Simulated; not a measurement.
# Li2Be2B2O6, r2SCAN: a self-consistent calculation at fixed positions

Program: an electronic-structure code (development build), plane waves with its own PAW datasets. The cell is strained, with displaced atoms. It was generated, and needn't be a real material.

## Input

Lengths are in Å, energies in eV and positions fractional. Keys for the starting density, mixing and convergence are left out.

```yaml
crystal:
  lattice:
    - [4.572208, -0.014054, -0.009607]
    - [2.231536, 4.057687, 0.042064]
    - [1.783449, 1.535256, 5.421275]
  atoms:
    - { symbol: Li, position: [0.736999, 0.146169, 0.156295] }
    - { symbol: Li, position: [0.268548, 0.868017, 0.841195] }
    - { symbol: Be, position: [0.365219, 0.741361, 0.335394] }
    - { symbol: Be, position: [0.630406, 0.292531, 0.650355] }
    - { symbol: B, position: [0.071778, 0.401043, 0.270587] }
    - { symbol: B, position: [0.918678, 0.606829, 0.73062] }
    - { symbol: O, position: [0.128847, 0.681507, 0.209418] }
    - { symbol: O, position: [0.881584, 0.318691, 0.785165] }
    - { symbol: O, position: [0.336725, 0.095571, 0.26042] }
    - { symbol: O, position: [0.670461, 0.895076, 0.750281] }
    - { symbol: O, position: [0.25201, 0.58034, 0.657641] }
    - { symbol: O, position: [0.723303, 0.419983, 0.345901] }
kpoints:
  mp_grid: { grid: [5, 5, 4], shift: [0.0, 0.0, 0.0] }
magnetization:
  spin_polarized: false
scf:
  occupations: { method: tetrahedron }
  lower_state_search: "off"
hamiltonian:
  pseudopotentials: { kind: paw }
  xc: r2scan
basis:
  ecutwfc: 500
```

## Result

- Free energy: -4337.7456 eV per cell, -361.4788 eV per atom (its zero depends on the PAW datasets)
- Valence electrons: 52
- k-points at the start of the run: 51
- Spin: not polarised

Electrons near each atom are the smooth valence density's integral over a sphere (radii in Å: Li 1.40, Be 1.31, B 1.15, O 0.95). The spheres may overlap, only waves up to 11 Å⁻¹ are summed, and the values aren't ionic charges.

| Atom | Electrons |
|---|---|
| Li 1 | 3.71 |
| Li 2 | 3.77 |
| Be 3 | 4.87 |
| Be 4 | 4.50 |
| B 5 | 5.13 |
| B 6 | 5.81 |
| O 7 | 6.01 |
| O 8 | 6.03 |
| O 9 | 6.04 |
| O 10 | 6.06 |
| O 11 | 6.01 |
| O 12 | 5.98 |

Long-wave Fourier components of the smooth valence density, as its integral over the cell times exp(-iG·r), in electrons:

| h k l | d, Å | Re | Im |
|---|---|---|---|
| 0 0 1 | 5.407 | -3.19 | 0.15 |
| 1 0 0 | 3.972 | 2.53 | -0.12 |
| 0 1 0 | 3.897 | -4.99 | 0.25 |
| 1 1 1 | 3.790 | -1.28 | -0.91 |
| 0 1 1 | 3.699 | 1.29 | 0.13 |
| 1 1 0 | 3.633 | 1.04 | -0.04 |
| 1 0 1 | 3.445 | -3.61 | 1.08 |
| 1 0 -1 | 3.002 | 7.21 | -0.86 |
| 0 1 -1 | 2.806 | 8.55 | 0.44 |
| 1 1 2 | 2.753 | 17.5 | -0.28 |
| 0 0 2 | 2.704 | -23.0 | 0.36 |
| 0 1 2 | 2.593 | 4.31 | 0.34 |
| 1 1 -1 | 2.579 | -0.51 | 0.84 |
| 1 0 2 | 2.401 | -7.45 | -0.76 |

This state isn't known to be the ground state.
